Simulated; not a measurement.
# N2CF2Sr2, PBE: a self-consistent calculation at fixed positions

Program: an electronic-structure code (development build), plane waves with its own PAW datasets. The cell is a known structure type with other elements put in, at an estimated volume. It was generated, and needn't be a real material.

## Input

Lengths are in Å, energies in eV and positions fractional. Keys for the starting density, mixing and convergence are left out.

```yaml
crystal:
  lattice:
    - [0.0, 3.867547, 0.0]
    - [4.377467, -1.933774, 0.0]
    - [0.89965, 0.0, -6.534515]
  atoms:
    - { symbol: "N", position: [0.1156, 0.2312, 0.5542] }
    - { symbol: "N", position: [0.8844, 0.7688, 0.4458] }
    - { symbol: C, position: [0.0, 0.0, 0.5] }
    - { symbol: F, position: [0.37041, 0.74082, 0.85173] }
    - { symbol: F, position: [0.62959, 0.25918, 0.14827] }
    - { symbol: Sr, position: [0.31766, 0.63532, 0.27079] }
    - { symbol: Sr, position: [0.68234, 0.36468, 0.72921] }
kpoints:
  mp_grid: { grid: [5, 4, 3], shift: [0.5, 0.5, 0.0] }
magnetization:
  spin_polarized: false
scf:
  occupations: { method: fermi_dirac, width: 0.0274 }
  lower_state_search: "off"
hamiltonian:
  pseudopotentials: { kind: paw }
  xc: pbe
basis:
  ecutwfc: 420
```

## Result

- Free energy: -9730.8964 eV per cell, -1390.1281 eV per atom (its zero depends on the PAW datasets)
- Energy extrapolated to zero smearing: -9730.8964 eV per cell
- Valence electrons: 48
- k-points at the start of the run: 30
- Spin: not polarised

Electrons near each atom are the smooth valence density's integral over a sphere (radii in Å: N 1.02, C 1.06, F 0.96, Sr 1.40). The spheres may overlap, only waves up to 11 Å⁻¹ are summed, and the values aren't ionic charges.

| Atom | Electrons |
|---|---|
| N 1 | 5.73 |
| N 2 | 5.73 |
| C 3 | 6.17 |
| F 4 | 6.67 |
| F 5 | 6.67 |
| Sr 6 | 8.17 |
| Sr 7 | 8.17 |

Long-wave Fourier components of the smooth valence density, as its integral over the cell times exp(-iG·r), in electrons:

| h k l | d, Å | Re | Im |
|---|---|---|---|
| 0 0 1 | 6.535 | -6.42 | 0.00 |
| 0 1 0 | 4.337 | -5.59 | 0.00 |
| 0 1 1 | 3.864 | -1.09 | 0.00 |
| 1 0 0 | 3.532 | -4.37 | 0.00 |
| 1 -1 0 | 3.532 | -4.37 | 0.00 |
| 0 1 -1 | 3.406 | -3.82 | 0.00 |
| 0 0 2 | 3.267 | -5.07 | 0.00 |
| 1 0 1 | 3.182 | -12.5 | 0.00 |
| 1 -1 -1 | 3.182 | -12.5 | 0.00 |
| 1 0 -1 | 3.038 | -11.0 | 0.00 |
| 1 -1 1 | 3.038 | -11.0 | 0.00 |
| 0 1 2 | 2.800 | -7.94 | 0.00 |
| 1 0 2 | 2.468 | 15.9 | 0.00 |
| 1 -1 -2 | 2.468 | 15.9 | 0.00 |

This state isn't known to be the ground state.
